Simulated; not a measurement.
# Ru4Nd2, r2SCAN: a self-consistent calculation at fixed positions

Program: an electronic-structure code (development build), plane waves with its own PAW datasets. The cell is disordered. It was generated, and needn't be a real material.

## Input

Lengths are in Å, energies in eV and positions fractional. Keys for the starting density, mixing and convergence are left out.

```yaml
crystal:
  lattice:
    - [4.585622, 0.16239, 0.205858]
    - [0.494726, 4.497757, 0.110307]
    - [0.403, 0.42219, 5.937969]
  atoms:
    - { symbol: Ru, position: [0.492444, 0.072461, 0.411897] }
    - { symbol: Ru, position: [0.436375, 0.971469, 0.831968] }
    - { symbol: Ru, position: [0.979042, 0.811908, 0.714384] }
    - { symbol: Ru, position: [0.98181, 0.332548, 0.536356] }
    - { symbol: Nd, position: [0.058072, 0.826302, 0.22076] }
    - { symbol: Nd, position: [0.68951, 0.407711, 0.016422] }
kpoints:
  mp_grid: { grid: [4, 4, 3], shift: [0.5, 0.5, 0.5] }
magnetization:
  spin_polarized: false
scf:
  occupations: { method: fermi_dirac, width: 0.0109 }
  lower_state_search: standard
hamiltonian:
  pseudopotentials: { kind: paw }
  xc: r2scan
basis:
  ecutwfc: 500
```

## Result

- Free energy: -38245.3214 eV per cell, -6374.2202 eV per atom (its zero depends on the PAW datasets)
- Energy extrapolated to zero smearing: -38245.3166 eV per cell
- Valence electrons: 92
- k-points at the start of the run: 24
- Spin: not polarised

Electrons near each atom are the smooth valence density's integral over a sphere (radii in Å: Ru 1.40, Nd 1.40). The spheres may overlap, only waves up to 11 Å⁻¹ are summed, and the values aren't ionic charges.

| Atom | Electrons |
|---|---|
| Ru 1 | 15.20 |
| Ru 2 | 15.32 |
| Ru 3 | 15.37 |
| Ru 4 | 15.23 |
| Nd 5 | 11.83 |
| Nd 6 | 11.78 |

Long-wave Fourier components of the smooth valence density, as its integral over the cell times exp(-iG·r), in electrons:

| h k l | d, Å | Re | Im |
|---|---|---|---|
| 0 0 1 | 5.905 | -8.49 | 9.37 |
| 1 0 0 | 4.521 | 6.16 | 3.11 |
| 0 1 0 | 4.461 | 18.7 | 0.69 |
| 1 0 1 | 3.779 | -11.0 | 7.01 |
| 0 1 1 | 3.718 | -10.5 | 13.6 |
| 1 0 -1 | 3.426 | -9.85 | 0.26 |
| 0 1 -1 | 3.420 | 1.37 | 4.99 |
| 1 1 0 | 3.415 | -8.50 | -0.41 |
| 1 1 1 | 3.158 | 17.2 | -8.96 |
| 1 -1 0 | 2.980 | -19.2 | -20.1 |
| 0 0 2 | 2.953 | -0.35 | 4.97 |
| 1 1 -1 | 2.788 | 8.75 | 3.62 |
| 1 -1 1 | 2.670 | 4.32 | -9.72 |
| 1 -1 -1 | 2.651 | 6.07 | -8.14 |

This state isn't known to be the ground state.
